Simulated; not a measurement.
# SnHgK2Se4, a composed functional: a self-consistent calculation at fixed positions

Program: an electronic-structure code (development build), plane waves with its own PAW datasets. The cell is strained, with displaced atoms. It was generated, and needn't be a real material.

## Input

Lengths are in Å, energies in eV and positions fractional. Keys for the starting density, mixing and convergence are left out.

```yaml
crystal:
  lattice:
    - [-4.03633, 4.023109, 3.418823]
    - [4.045829, -4.008249, 3.412599]
    - [3.954017, 3.925936, -3.401571]
  atoms:
    - { symbol: Sn, position: [0.532685, 0.544025, 0.027461] }
    - { symbol: Hg, position: [0.043079, 0.982097, 0.9456] }
    - { symbol: K, position: [0.466997, 0.989278, 0.507039] }
    - { symbol: K, position: [0.994194, 0.535638, 0.510979] }
    - { symbol: Se, position: [0.575846, 0.554158, 0.683848] }
    - { symbol: Se, position: [0.482031, 0.103633, 0.033868] }
    - { symbol: Se, position: [0.917422, 0.867697, 0.311557] }
    - { symbol: Se, position: [0.091197, 0.456124, 0.961715] }
kpoints:
  mp_grid: { grid: [4, 4, 3], shift: [0.0, 0.5, 0.5] }
magnetization:
  spin_polarized: false
scf:
  occupations: { method: fermi_dirac }
  lower_state_search: "off"
hamiltonian:
  pseudopotentials: { kind: paw }
  xc: { exchange: pbe, correlation: lyp }
basis:
  ecutwfc: 420
```

## Result

- Free energy: -44776.6453 eV per cell, -5597.0807 eV per atom (its zero depends on the PAW datasets)
- Energy extrapolated to zero smearing: -44776.6452 eV per cell
- Valence electrons: 116
- k-points at the start of the run: 24
- Spin: not polarised

Electrons near each atom are the smooth valence density's integral over a sphere (radii in Å: Sn 1.40, Hg 1.40, K 1.40, Se 1.40). The spheres may overlap, only waves up to 11 Å⁻¹ are summed, and the values aren't ionic charges.

| Atom | Electrons |
|---|---|
| Sn 1 | 12.63 |
| Hg 2 | 18.62 |
| K 3 | 7.86 |
| K 4 | 7.90 |
| Se 5 | 15.19 |
| Se 6 | 15.07 |
| Se 7 | 15.35 |
| Se 8 | 15.00 |

Long-wave Fourier components of the smooth valence density, as its integral over the cell times exp(-iG·r), in electrons:

| h k l | d, Å | Re | Im |
|---|---|---|---|
| 1 -1 0 | 5.697 | 21.2 | -14.0 |
| 0 0 1 | 5.580 | 29.6 | 4.81 |
| 0 1 0 | 5.202 | -0.03 | 9.71 |
| 1 0 0 | 5.192 | 3.03 | 0.76 |
| 1 0 -1 | 5.187 | -1.41 | -5.53 |
| 0 1 -1 | 5.169 | 0.32 | 4.00 |
| 1 -1 -1 | 3.999 | 12.3 | -1.85 |
| 1 -1 1 | 3.974 | 4.06 | 3.22 |
| 1 1 -1 | 3.416 | -12.8 | -4.33 |
| 1 -2 0 | 3.187 | -0.38 | -41.1 |
| 2 -1 -1 | 3.186 | 8.30 | 25.3 |
| 2 -1 0 | 3.180 | 9.37 | 22.4 |
| 1 -2 1 | 3.173 | 3.31 | -34.5 |
| 0 1 1 | 3.151 | 7.09 | -27.8 |

This state isn't known to be the ground state.
